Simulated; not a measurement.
# Ag3Bi3S6, PBE: a self-consistent calculation at fixed positions

Program: an electronic-structure code (development build), plane waves with its own PAW datasets. The cell is a slab in vacuum. It was generated, and needn't be a real material.

## Input

Lengths are in Å, energies in eV and positions fractional. Keys for the starting density, mixing and convergence are left out.

```yaml
crystal:
  lattice:
    - [4.203471, 0.0, 0.0]
    - [2.104358, -3.616531, 0.0]
    - [0.0, 0.0, 28.97788]
  atoms:
    - { symbol: Ag, position: [0.02089, 0.007312, 0.369741] }
    - { symbol: Ag, position: [0.356247, 0.269556, 0.141249] }
    - { symbol: Ag, position: [0.72828, 0.637155, 0.593464] }
    - { symbol: Bi, position: [0.994275, 0.957254, 0.027614] }
    - { symbol: Bi, position: [0.307706, 0.329851, 0.487295] }
    - { symbol: Bi, position: [0.689321, 0.655948, 0.260235] }
    - { symbol: S, position: [0.082918, 0.907456, 0.547111] }
    - { symbol: S, position: [0.017118, 0.981772, 0.197583] }
    - { symbol: S, position: [0.333499, 0.351581, 0.322396] }
    - { symbol: S, position: [0.654611, 0.642767, 0.4157] }
    - { symbol: S, position: [0.385757, 0.27944, 0.641019] }
    - { symbol: S, position: [0.667123, 0.693078, 0.094422] }
kpoints:
  mp_grid: { grid: [5, 5, 1], shift: [0.0, 0.0, 0.0] }
magnetization:
  spin_polarized: true
scf:
  occupations: { method: gaussian, width: 0.1803 }
hamiltonian:
  pseudopotentials: { kind: paw }
  xc: pbe
basis:
  ecutwfc: 420
```

## Result

- Free energy: -65372.1411 eV per cell, -5447.6784 eV per atom (its zero depends on the PAW datasets)
- Energy extrapolated to zero smearing: -65372.0841 eV per cell
- Valence electrons: 138
- k-points at the start of the run: 13
- Spin: collinear
- Total spin moment of the cell: about 1.3 μB

Electrons near each atom are the smooth valence density's integral over a sphere (radii in Å: Ag 1.40, Bi 1.40, S 1.32). The spheres may overlap, only waves up to 11 Å⁻¹ are summed, and the values aren't ionic charges. The spin moments are the program's own, from other spheres that don't overlap.

| Atom | Electrons | Spin moment, μB |
|---|---|---|
| Ag 1 | 17.90 | 0.02 |
| Ag 2 | 17.88 | 0.00 |
| Ag 3 | 17.86 | 0.17 |
| Bi 4 | 12.56 | 0.00 |
| Bi 5 | 12.53 | 0.00 |
| Bi 6 | 12.51 | 0.00 |
| S 7 | 5.17 | 0.07 |
| S 8 | 5.12 | 0.01 |
| S 9 | 5.15 | 0.01 |
| S 10 | 5.11 | 0.06 |
| S 11 | 4.93 | 0.74 |
| S 12 | 5.11 | 0.00 |

Long-wave Fourier components of the smooth valence density, as its integral over the cell times exp(-iG·r), in electrons:

| h k l | d, Å | Re | Im |
|---|---|---|---|
| 0 0 1 | 28.978 | -28.2 | -47.5 |
| 0 0 2 | 14.489 | 16.1 | -25.8 |
| 0 0 3 | 9.659 | 3.81 | 1.31 |
| 0 0 4 | 7.245 | -20.1 | -17.3 |
| 0 0 5 | 5.796 | 16.1 | 8.20 |
| 0 0 6 | 4.830 | 1.66 | 1.58 |
| 0 0 7 | 4.140 | 6.35 | -7.37 |
| 1 1 0 | 3.635 | -7.20 | -0.41 |
| 1 0 0 | 3.633 | 4.36 | -0.19 |
| 0 0 8 | 3.622 | 32.8 | -1.82 |
| 0 1 0 | 3.616 | 2.79 | 0.05 |
| 1 1 1 | 3.607 | 8.31 | 6.22 |
| 1 1 -1 | 3.607 | 2.93 | 14.5 |
| 1 0 1 | 3.605 | -7.55 | -8.12 |

This state isn't known to be the ground state.
